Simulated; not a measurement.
# GaHSnBa, r2SCAN: a self-consistent calculation at fixed positions

Program: an electronic-structure code (development build), plane waves with its own PAW datasets. The cell matches entry 4124025 of the Crystallography Open Database, at 1.050 times its volume per atom.

## Input

Lengths are in Å, energies in eV and positions fractional. Keys for the starting density, mixing and convergence are left out.

```yaml
crystal:
  lattice:
    - [4.6663382, 0.0, 0.0]
    - [-2.3331691, 4.0411684, 0.0]
    - [0.0, 0.0, 5.51425517]
  atoms:
    - { symbol: Ga, position: [0.6667, 0.3333, 0.5877] }
    - { symbol: H, position: [0.6667, 0.3333, 0.9092] }
    - { symbol: Sn, position: [0.3333, 0.6667, 0.4594] }
    - { symbol: Ba, position: [0.0, 0.0, 0.0] }
kpoints:
  mp_grid: { grid: [5, 5, 3], shift: [0.0, 0.0, 0.0] }
magnetization:
  spin_polarized: false
scf:
  occupations: { method: gaussian, width: 0.0918 }
  lower_state_search: "off"
hamiltonian:
  pseudopotentials: { kind: paw }
  xc: r2scan
basis:
  ecutwfc: 500
```

## Result

- Free energy: -15811.7197 eV per cell, -3952.9299 eV per atom (its zero depends on the PAW datasets)
- Energy extrapolated to zero smearing: -15811.7197 eV per cell
- Valence electrons: 38
- k-points at the start of the run: 24
- Spin: not polarised

Electrons near each atom are the smooth valence density's integral over a sphere (radii in Å: Ga 1.40, H 0.66, Sn 1.40, Ba 1.40). The spheres may overlap, only waves up to 11 Å⁻¹ are summed, and the values aren't ionic charges.

| Atom | Electrons |
|---|---|
| Ga 1 | 11.98 |
| H 2 | 0.66 |
| Sn 3 | 12.28 |
| Ba 4 | 7.33 |

Long-wave Fourier components of the smooth valence density, as its integral over the cell times exp(-iG·r), in electrons:

| h k l | d, Å | Re | Im |
|---|---|---|---|
| 0 0 1 | 5.514 | -13.4 | 3.53 |
| 0 1 0 | 4.041 | -5.57 | -0.93 |
| 1 0 0 | 4.041 | -5.57 | 0.93 |
| 1 -1 0 | 4.041 | -5.59 | -0.93 |
| 0 1 1 | 3.260 | 18.5 | -2.45 |
| 0 1 -1 | 3.260 | 5.24 | 0.67 |
| 1 0 1 | 3.260 | 5.24 | -0.67 |
| 1 0 -1 | 3.260 | 18.5 | 2.45 |
| 1 -1 1 | 3.260 | 18.5 | -2.45 |
| 1 -1 -1 | 3.260 | 5.25 | 0.67 |
| 0 0 2 | 2.757 | 13.6 | -3.45 |
| 1 1 0 | 2.333 | 16.4 | 0.00 |
| 2 -1 0 | 2.333 | 16.4 | 0.00 |
| 1 -2 0 | 2.333 | 16.4 | 0.00 |

This state isn't known to be the ground state.
